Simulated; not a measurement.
# Si2Se4Al2, r2SCANh: a self-consistent calculation at fixed positions

Program: an electronic-structure code (development build), plane waves with its own PAW datasets. The cell is a known structure type with other elements put in, then strained and with its atoms displaced. It was generated, and needn't be a real material.

## Input

Lengths are in Å, energies in eV and positions fractional. Keys for the starting density, mixing and convergence are left out.

```yaml
crystal:
  lattice:
    - [0.062062, 0.029961, 6.04199]
    - [3.903428, -3.883509, 3.041628]
    - [3.893157, 3.9353, -2.961845]
  atoms:
    - { symbol: Si, position: [0.225388, 0.014032, 0.016084] }
    - { symbol: Si, position: [0.738922, 0.011602, 0.014325] }
    - { symbol: Se, position: [0.683707, 0.548297, 0.87755] }
    - { symbol: Se, position: [0.122111, 0.167453, 0.498089] }
    - { symbol: Se, position: [0.370626, 0.501427, 0.199598] }
    - { symbol: Se, position: [0.784499, 0.918827, 0.463655] }
    - { symbol: Al, position: [0.771774, 0.47577, 0.430056] }
    - { symbol: Al, position: [0.305678, 0.509449, 0.55395] }
kpoints:
  mp_grid: { grid: [3, 2, 2], shift: [0, 0, 0] }
magnetization:
  spin_polarized: false
scf:
  occupations: { method: gaussian, width: 0.118 }
hamiltonian:
  pseudopotentials: { kind: paw }
  xc: r2scanh
basis:
  ecutwfc: 500
```

## Result

The hybrid ran on the mesh above. Its free energy and density were then corrected to a 4×4×3 mesh, by adding the change that an r2SCAN run showed between the two meshes.

- Free energy: -24268.0040 eV per cell, -3033.5005 eV per atom (its zero depends on the PAW datasets)
- Valence electrons: 78
- k-points at the start of the run: 8
- Spin: not polarised

Electrons near each atom are the smooth valence density's integral over a sphere (radii in Å: Si 1.40, Se 1.40, Al 1.40). The spheres may overlap, only waves up to 11 Å⁻¹ are summed, and the values aren't ionic charges.

| Atom | Electrons |
|---|---|
| Si 1 | 2.58 |
| Si 2 | 2.63 |
| Se 3 | 15.03 |
| Se 4 | 15.24 |
| Se 5 | 15.26 |
| Se 6 | 14.91 |
| Al 7 | 2.82 |
| Al 8 | 1.97 |

Long-wave Fourier components of the smooth valence density, as its integral over the cell times exp(-iG·r), in electrons:

| h k l | d, Å | Re | Im |
|---|---|---|---|
| 0 0 1 | 5.567 | -11.3 | -7.64 |
| 0 1 0 | 5.495 | -6.42 | -1.63 |
| 1 1 0 | 4.823 | 4.47 | -4.06 |
| 1 0 0 | 4.809 | -2.27 | 6.52 |
| 1 1 -1 | 4.765 | -9.57 | 0.82 |
| 1 0 -1 | 4.728 | -4.88 | -1.67 |
| 0 1 -1 | 3.924 | -22.7 | 6.63 |
| 0 1 1 | 3.897 | -25.4 | 8.30 |
| 1 0 1 | 3.068 | -27.8 | 5.31 |
| 1 1 1 | 3.065 | 26.2 | -10.5 |
| 1 2 0 | 3.029 | -24.5 | 7.82 |
| 1 2 -1 | 3.021 | 30.8 | -9.86 |
| 2 1 -1 | 3.020 | 39.2 | -1.50 |
| 1 1 -2 | 3.020 | -23.3 | -3.07 |

This state isn't known to be the ground state.
